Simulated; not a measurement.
# TeBrCu3S3, PBE: a self-consistent calculation at fixed positions

Program: an electronic-structure code (development build), plane waves with its own PAW datasets. The cell is a known structure type with other elements put in, then strained and with its atoms displaced. It was generated, and needn't be a real material.

## Input

Lengths are in Å, energies in eV and positions fractional. Keys for the starting density, mixing and convergence are left out.

```yaml
crystal:
  lattice:
    - [3.614663, 2.228872, 3.500947]
    - [-3.617365, 2.158477, 3.546953]
    - [-0.062315, -4.186287, 3.400737]
  atoms:
    - { symbol: Te, position: [0.275875, 0.276312, 0.161578] }
    - { symbol: Br, position: [0.581299, 0.560583, 0.539865] }
    - { symbol: Cu, position: [0.765582, 0.222403, 0.760021] }
    - { symbol: Cu, position: [0.802239, 0.758428, 0.231017] }
    - { symbol: Cu, position: [0.190638, 0.832685, 0.742832] }
    - { symbol: S, position: [0.929323, 0.456612, 0.997109] }
    - { symbol: S, position: [0.024606, 0.959069, 0.412741] }
    - { symbol: S, position: [0.447281, 0.95463, 0.991621] }
kpoints:
  mp_grid: { grid: [4, 4, 4], shift: [0.5, 0.0, 0.0] }
magnetization:
  spin_polarized: false
scf:
  occupations: { method: fermi_dirac }
  lower_state_search: "off"
hamiltonian:
  pseudopotentials: { kind: paw }
  xc: pbe
basis:
  ecutwfc: 420
```

## Result

- Free energy: -32343.7594 eV per cell, -4042.9699 eV per atom (its zero depends on the PAW datasets)
- Energy extrapolated to zero smearing: -32343.7453 eV per cell
- Valence electrons: 98
- k-points at the start of the run: 32
- Spin: not polarised

Electrons near each atom are the smooth valence density's integral over a sphere (radii in Å: Te 1.40, Br 1.40, Cu 1.40, S 1.32). The spheres may overlap, only waves up to 11 Å⁻¹ are summed, and the values aren't ionic charges.

| Atom | Electrons |
|---|---|
| Te 1 | 14.37 |
| Br 2 | 6.32 |
| Cu 3 | 18.59 |
| Cu 4 | 18.99 |
| Cu 5 | 18.73 |
| S 6 | 5.60 |
| S 7 | 5.60 |
| S 8 | 5.63 |

Long-wave Fourier components of the smooth valence density, as its integral over the cell times exp(-iG·r), in electrons:

| h k l | d, Å | Re | Im |
|---|---|---|---|
| 1 0 0 | 5.440 | 11.3 | 6.96 |
| 0 1 0 | 5.428 | 9.91 | 5.56 |
| 0 0 1 | 5.350 | 9.28 | 5.50 |
| 1 1 0 | 4.118 | 6.93 | 0.86 |
| 0 1 1 | 4.016 | 8.07 | 0.81 |
| 1 0 1 | 3.945 | 3.62 | -2.58 |
| 1 0 -1 | 3.696 | -4.24 | -4.24 |
| 0 1 -1 | 3.633 | -8.85 | -16.1 |
| 1 -1 0 | 3.615 | 0.93 | -14.8 |
| 1 1 1 | 3.481 | -6.04 | 53.0 |
| 1 1 -1 | 3.082 | -24.5 | -48.1 |
| 1 -1 -1 | 3.028 | -7.17 | 46.8 |
| 1 -1 1 | 2.964 | -0.69 | -44.4 |
| 2 0 0 | 2.720 | -36.5 | 4.93 |

This state isn't known to be the ground state.
